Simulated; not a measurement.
# Dy4Pb2Pd4, a composed functional: a self-consistent calculation at fixed positions

Program: an electronic-structure code (development build), plane waves with its own PAW datasets. The cell is strained, with displaced atoms. It was generated, and needn't be a real material.

## Input

Lengths are in Å, energies in eV and positions fractional. Keys for the starting density, mixing and convergence are left out.

```yaml
crystal:
  lattice:
    - [7.850164, -0.011778, 0.017568]
    - [-0.011778, 7.948903, -0.003246]
    - [0.00829, -0.001531, 3.71883]
  atoms:
    - { symbol: Dy, position: [0.167207, 0.713493, 0.490583] }
    - { symbol: Dy, position: [0.332839, 0.152569, 0.478716] }
    - { symbol: Dy, position: [0.850968, 0.345697, 0.597771] }
    - { symbol: Dy, position: [0.676911, 0.803885, 0.503928] }
    - { symbol: Pb, position: [8.9e-05, 0.017945, 0.916621] }
    - { symbol: Pb, position: [0.497244, 0.507796, 0.002102] }
    - { symbol: Pd, position: [0.407525, 0.852352, 0.005628] }
    - { symbol: Pd, position: [0.119579, 0.323003, 0.029102] }
    - { symbol: Pd, position: [0.620261, 0.120561, 0.945458] }
    - { symbol: Pd, position: [0.877325, 0.620738, 0.977253] }
kpoints:
  mp_grid: { grid: [3, 3, 5], shift: [0.0, 0.0, 0.5] }
magnetization:
  spin_polarized: false
scf:
  occupations: { method: fermi_dirac }
  lower_state_search: "off"
hamiltonian:
  pseudopotentials: { kind: paw }
  xc:
    exchange: { pbe: { weight: 1.0, kappa: 0.96, mu: 0.1197 } }
    correlation: pbe
basis:
  ecutwfc: 420
```

## Result

- Free energy: -92961.0859 eV per cell, -9296.1086 eV per atom (its zero depends on the PAW datasets)
- Energy extrapolated to zero smearing: -92959.4969 eV per cell
- Valence electrons: 180
- k-points at the start of the run: 23
- Spin: not polarised

Electrons near each atom are the smooth valence density's integral over a sphere (radii in Å: Dy 1.40, Pb 1.40, Pd 1.40). The spheres may overlap, only waves up to 11 Å⁻¹ are summed, and the values aren't ionic charges.

| Atom | Electrons |
|---|---|
| Dy 1 | 17.89 |
| Dy 2 | 17.93 |
| Dy 3 | 18.02 |
| Dy 4 | 17.96 |
| Pb 5 | 12.14 |
| Pb 6 | 12.04 |
| Pd 7 | 17.39 |
| Pd 8 | 17.37 |
| Pd 9 | 17.25 |
| Pd 10 | 17.37 |

Long-wave Fourier components of the smooth valence density, as its integral over the cell times exp(-iG·r), in electrons:

| h k l | d, Å | Re | Im |
|---|---|---|---|
| 0 1 0 | 7.949 | 4.70 | 2.63 |
| 1 0 0 | 7.850 | 0.79 | 1.72 |
| 1 -1 0 | 5.594 | -18.2 | -0.86 |
| 1 1 0 | 5.577 | -25.5 | -15.5 |
| 0 2 0 | 3.974 | -27.6 | -3.85 |
| 2 0 0 | 3.925 | -1.82 | 1.59 |
| 0 0 1 | 3.719 | 14.7 | 13.9 |
| 1 -2 0 | 3.550 | -1.72 | 6.00 |
| 1 2 0 | 3.542 | -8.30 | 13.0 |
| 2 -1 0 | 3.523 | -4.01 | -4.72 |
| 2 1 0 | 3.515 | 4.07 | -11.1 |
| 0 1 -1 | 3.369 | -8.33 | -8.51 |
| 0 1 1 | 3.367 | 3.53 | -5.29 |
| 1 0 1 | 3.367 | -17.8 | 9.88 |

This state isn't known to be the ground state.
